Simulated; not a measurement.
# Bi4Br4S4, a composed functional: a self-consistent calculation at fixed positions

Program: an electronic-structure code (development build), plane waves with its own PAW datasets. The cell is a known structure type with other elements put in, at an estimated volume, with no exact symmetry. It was generated, and needn't be a real material.

## Input

Lengths are in Å, energies in eV and positions fractional. Keys for the starting density, mixing and convergence are left out.

```yaml
crystal:
  lattice:
    - [8.45237604, -0.01346355, -0.08083153]
    - [-0.00653329, 4.01258825, 0.02180176]
    - [-0.09828078, 0.05462198, 10.35696596]
  atoms:
    - { symbol: Bi, position: [0.864231, 0.27845, 0.371107] }
    - { symbol: Bi, position: [0.62214, 0.74965, 0.8687] }
    - { symbol: Bi, position: [0.371355, 0.218558, 0.127723] }
    - { symbol: Bi, position: [0.124389, 0.739136, 0.63228] }
    - { symbol: Br, position: [0.00107, 0.766275, 0.178378] }
    - { symbol: Br, position: [0.484512, 0.267733, 0.663422] }
    - { symbol: Br, position: [0.497167, 0.724471, 0.331791] }
    - { symbol: Br, position: [0.981717, 0.193319, 0.833662] }
    - { symbol: S, position: [0.168614, 0.256102, 0.454315] }
    - { symbol: S, position: [0.351957, 0.773513, 0.940745] }
    - { symbol: S, position: [0.669934, 0.249635, 0.043008] }
    - { symbol: S, position: [0.821416, 0.768731, 0.555192] }
kpoints:
  mp_grid: { grid: [2, 5, 2], shift: [0.5, 0.5, 0.0] }
magnetization:
  spin_polarized: false
scf:
  occupations: { method: fermi_dirac, width: 0.0816 }
  lower_state_search: "off"
hamiltonian:
  pseudopotentials: { kind: paw }
  xc: { exchange: r2scan, correlation: pbesol }
basis:
  ecutwfc: 500
```

## Result

- Free energy: -64541.4812 eV per cell, -5378.4568 eV per atom (its zero depends on the PAW datasets)
- Energy extrapolated to zero smearing: -64541.4812 eV per cell
- Valence electrons: 112
- k-points at the start of the run: 10
- Spin: not polarised

Electrons near each atom are the smooth valence density's integral over a sphere (radii in Å: Bi 1.40, Br 1.40, S 1.32). The spheres may overlap, only waves up to 11 Å⁻¹ are summed, and the values aren't ionic charges.

| Atom | Electrons |
|---|---|
| Bi 1 | 12.52 |
| Bi 2 | 12.65 |
| Bi 3 | 12.52 |
| Bi 4 | 12.54 |
| Br 5 | 6.07 |
| Br 6 | 6.07 |
| Br 7 | 6.05 |
| Br 8 | 6.07 |
| S 9 | 5.26 |
| S 10 | 5.40 |
| S 11 | 5.28 |
| S 12 | 5.25 |

Long-wave Fourier components of the smooth valence density, as its integral over the cell times exp(-iG·r), in electrons:

| h k l | d, Å | Re | Im |
|---|---|---|---|
| 0 0 1 | 10.355 | -0.36 | 1.00 |
| 1 0 0 | 8.451 | -1.40 | 0.82 |
| 1 0 -1 | 6.609 | -22.3 | 0.52 |
| 1 0 1 | 6.487 | -22.0 | -0.18 |
| 0 0 2 | 5.178 | 0.72 | 0.63 |
| 1 0 -2 | 4.453 | 21.4 | 1.47 |
| 1 0 2 | 4.378 | -23.7 | -0.49 |
| 2 0 0 | 4.226 | 8.79 | 2.06 |
| 0 1 0 | 4.012 | 1.13 | 0.50 |
| 2 0 -1 | 3.939 | -21.5 | -0.52 |
| 2 0 1 | 3.887 | 24.5 | 1.72 |
| 0 1 1 | 3.755 | -13.6 | 0.75 |
| 0 1 -1 | 3.728 | 22.6 | -0.84 |
| 1 -1 0 | 3.629 | -0.35 | -1.68 |

This state isn't known to be the ground state.
